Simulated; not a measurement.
# Os3In3Be3, r2SCAN +U: a self-consistent calculation at fixed positions

Program: an electronic-structure code (development build), plane waves with its own PAW datasets. The cell is a known structure type with other elements put in, at an estimated volume. It was generated, and needn't be a real material.

## Input

Lengths are in Å, energies in eV and positions fractional. Keys for the starting density, mixing and convergence are left out.

```yaml
crystal:
  lattice:
    - [3.373937, 5.843828, 0.0]
    - [-3.373937, 5.843828, 0.0]
    - [0.0, 0.0, 3.436117]
  atoms:
    - { symbol: Os, position: [0.0, 0.0, 0.5] }
    - { symbol: In, position: [0.74116, 0.25884, 0.0] }
    - { symbol: In, position: [0.25884, 0.0, 0.0] }
    - { symbol: In, position: [0.0, 0.74116, 0.0] }
    - { symbol: Be, position: [0.40473, 0.59527, 0.5] }
    - { symbol: Be, position: [0.59527, 0.0, 0.5] }
    - { symbol: Be, position: [0.0, 0.40473, 0.5] }
    - { symbol: Os, position: [0.3333, 0.3334, 0.0] }
    - { symbol: Os, position: [0.6667, 0.6666, 0.0] }
kpoints:
  mp_grid: { grid: [3, 3, 5], shift: [0.0, 0.0, 0.5] }
magnetization:
  spin_polarized: false
scf:
  occupations: { method: methfessel_paxton, width: 0.0221 }
  lower_state_search: "off"
hamiltonian:
  pseudopotentials: { kind: paw }
  xc: r2scan
  hubbard:
    projectors: all-electron-ortho-atomic
    sites: [{ species: In, l: d, u_eff: 2.9 }]
basis:
  ecutwfc: 500
```

## Result

- Free energy: -51299.7566 eV per cell, -5699.9730 eV per atom (its zero depends on the PAW datasets)
- Energy extrapolated to zero smearing: -51299.7564 eV per cell
- Valence electrons: 93
- k-points at the start of the run: 12
- Spin: not polarised

Electrons near each atom are the smooth valence density's integral over a sphere (radii in Å: Os 1.40, In 1.40, Be 1.31). The spheres may overlap, only waves up to 11 Å⁻¹ are summed, and the values aren't ionic charges.

| Atom | Electrons |
|---|---|
| Os 1 | 15.64 |
| In 2 | 12.11 |
| In 3 | 12.11 |
| In 4 | 12.11 |
| Be 5 | 1.66 |
| Be 6 | 1.66 |
| Be 7 | 1.66 |
| Os 8 | 14.92 |
| Os 9 | 14.92 |

Eigenvalues of the Hubbard occupation matrices (for one spin):

- In 2 4d: 0.99 0.99 1.00 1.00 1.00
- In 3 4d: 0.99 0.99 1.00 1.00 1.00
- In 4 4d: 0.99 0.99 1.00 1.00 1.00

Long-wave Fourier components of the smooth valence density, as its integral over the cell times exp(-iG·r), in electrons:

| h k l | d, Å | Re | Im |
|---|---|---|---|
| 0 1 0 | 5.844 | 8.83 | 0.00 |
| 1 0 0 | 5.844 | 8.85 | 0.00 |
| 1 1 0 | 5.844 | 8.85 | 0.00 |
| 0 0 1 | 3.436 | 33.4 | 0.00 |
| 1 2 0 | 3.374 | 20.6 | -16.1 |
| 1 -1 0 | 3.374 | 20.6 | -16.1 |
| 2 1 0 | 3.374 | 20.6 | 16.1 |
| 0 1 1 | 2.962 | -11.2 | 0.00 |
| 0 1 -1 | 2.962 | -11.2 | 0.00 |
| 1 0 1 | 2.962 | -11.2 | 0.00 |
| 1 0 -1 | 2.962 | -11.2 | 0.00 |
| 1 1 1 | 2.962 | -11.2 | 0.00 |
| 1 1 -1 | 2.962 | -11.2 | 0.00 |
| 0 2 0 | 2.922 | -6.38 | 0.00 |

This state isn't known to be the ground state.
